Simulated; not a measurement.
# Li2Br4Rb2, PBE: a self-consistent calculation at fixed positions

Program: an electronic-structure code (development build), plane waves with its own PAW datasets. The cell is strained, with displaced atoms. It was generated, and needn't be a real material.

## Input

Lengths are in Å, energies in eV and positions fractional. Keys for the starting density, mixing and convergence are left out.

```yaml
crystal:
  lattice:
    - [0.012708, 4.3389, 0.011186]
    - [7.568368, -2.147435, 0.025414]
    - [-0.031392, -0.019618, -7.622158]
  atoms:
    - { symbol: Li, position: [0.102974, 0.201769, 0.246838] }
    - { symbol: Li, position: [0.895727, 0.798606, 0.762463] }
    - { symbol: Br, position: [0.006803, 0.007018, 0.992843] }
    - { symbol: Br, position: [0.996893, 0.004131, 0.49486] }
    - { symbol: Br, position: [0.290777, 0.602628, 0.755357] }
    - { symbol: Br, position: [0.684588, 0.395765, 0.252136] }
    - { symbol: Rb, position: [0.627342, 0.26019, 0.748256] }
    - { symbol: Rb, position: [0.367019, 0.747782, 0.254598] }
kpoints:
  mp_grid: { grid: [4, 3, 3], shift: [0.0, 0.0, 0.0] }
magnetization:
  spin_polarized: false
scf:
  occupations: { method: fermi_dirac }
  lower_state_search: "off"
hamiltonian:
  pseudopotentials: { kind: paw }
  xc: pbe
basis:
  ecutwfc: 420
```

## Result

- Free energy: -18090.0267 eV per cell, -2261.2533 eV per atom (its zero depends on the PAW datasets)
- Energy extrapolated to zero smearing: -18090.0267 eV per cell
- Valence electrons: 52
- k-points at the start of the run: 19
- Spin: not polarised

Electrons near each atom are the smooth valence density's integral over a sphere (radii in Å: Li 1.40, Br 1.40, Rb 1.40). The spheres may overlap, only waves up to 11 Å⁻¹ are summed, and the values aren't ionic charges.

| Atom | Electrons |
|---|---|
| Li 1 | 2.79 |
| Li 2 | 2.75 |
| Br 3 | 6.16 |
| Br 4 | 6.14 |
| Br 5 | 6.11 |
| Br 6 | 6.11 |
| Rb 7 | 7.46 |
| Rb 8 | 7.45 |

Long-wave Fourier components of the smooth valence density, as its integral over the cell times exp(-iG·r), in electrons:

| h k l | d, Å | Re | Im |
|---|---|---|---|
| 0 0 1 | 7.622 | 0.06 | 0.07 |
| 0 1 0 | 7.574 | 3.47 | -0.49 |
| 0 1 -1 | 5.395 | -2.35 | 0.37 |
| 0 1 1 | 5.351 | 2.29 | -0.22 |
| 1 0 0 | 4.178 | 1.58 | -0.47 |
| 1 -1 0 | 4.165 | 1.61 | -0.33 |
| 0 0 2 | 3.811 | -14.7 | 1.48 |
| 0 2 0 | 3.787 | -3.50 | -0.01 |
| 1 0 -1 | 3.675 | 2.79 | -0.77 |
| 1 -1 -1 | 3.659 | -1.90 | 0.06 |
| 1 0 1 | 3.652 | -2.24 | 0.20 |
| 1 -1 1 | 3.651 | 2.46 | -0.31 |
| 0 1 -2 | 3.416 | 12.9 | -0.57 |
| 0 2 -1 | 3.403 | -3.89 | -0.37 |

This state isn't known to be the ground state.
